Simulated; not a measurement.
# Rh3Ho2In3, PBE: a self-consistent calculation at fixed positions

Program: an electronic-structure code (development build), plane waves with its own PAW datasets. The cell is a crystal's, with a point defect. It was generated, and needn't be a real material.

## Input

Lengths are in Å, energies in eV and positions fractional. Keys for the starting density, mixing and convergence are left out.

```yaml
crystal:
  lattice:
    - [7.355498, -0.055055, 0.067353]
    - [-3.725428, 6.360298, -0.062284]
    - [0.034768, -0.017052, 3.837059]
  atoms:
    - { symbol: Rh, position: [0.333934, 0.687668, 0.035393] }
    - { symbol: Rh, position: [0.676532, 0.340906, 0.00341] }
    - { symbol: Ho, position: [0.39801, 0.999415, 0.513447] }
    - { symbol: Ho, position: [0.008172, 0.402843, 0.491359] }
    - { symbol: In, position: [0.73975, 0.01211, 0.987241] }
    - { symbol: In, position: [0.268694, 0.270959, 0.987784] }
    - { symbol: In, position: [0.001032, 0.72385, 0.003721] }
    - { symbol: Rh, position: [0.982719, 0.004892, 0.514086] }
kpoints:
  mp_grid: { grid: [3, 3, 5], shift: [0.0, 0.5, 0.5] }
magnetization:
  spin_polarized: false
scf:
  occupations: { method: fermi_dirac }
  lower_state_search: "off"
hamiltonian:
  pseudopotentials: { kind: paw }
  xc: pbe
basis:
  ecutwfc: 420
```

## Result

- Free energy: -58638.3473 eV per cell, -7329.7934 eV per atom (its zero depends on the PAW datasets)
- Energy extrapolated to zero smearing: -58637.6274 eV per cell
- Valence electrons: 132
- k-points at the start of the run: 23
- Spin: not polarised

Electrons near each atom are the smooth valence density's integral over a sphere (radii in Å: Rh 1.40, Ho 1.40, In 1.40). The spheres may overlap, only waves up to 11 Å⁻¹ are summed, and the values aren't ionic charges.

| Atom | Electrons |
|---|---|
| Rh 1 | 16.29 |
| Rh 2 | 16.25 |
| Ho 3 | 19.06 |
| Ho 4 | 19.09 |
| In 5 | 11.71 |
| In 6 | 11.55 |
| In 7 | 11.66 |
| Rh 8 | 16.33 |

Long-wave Fourier components of the smooth valence density, as its integral over the cell times exp(-iG·r), in electrons:

| h k l | d, Å | Re | Im |
|---|---|---|---|
| 1 -1 0 | 6.401 | -23.9 | 1.74 |
| 0 1 0 | 6.332 | 12.4 | -10.7 |
| 1 0 0 | 6.319 | 13.5 | -9.93 |
| 0 0 1 | 3.837 | 8.33 | -0.25 |
| 1 -2 0 | 3.685 | 17.3 | 2.28 |
| 2 -1 0 | 3.677 | 18.4 | 9.16 |
| 1 1 0 | 3.638 | 2.01 | 0.16 |
| 1 -1 1 | 3.320 | 6.21 | 0.17 |
| 1 0 1 | 3.296 | -19.9 | 8.99 |
| 0 1 -1 | 3.294 | -21.5 | 4.01 |
| 0 1 1 | 3.268 | -16.2 | 13.2 |
| 1 0 -1 | 3.263 | -16.8 | 8.23 |
| 1 -1 -1 | 3.262 | 2.14 | -5.64 |
| 2 -2 0 | 3.200 | 3.17 | 2.70 |

This state isn't known to be the ground state.
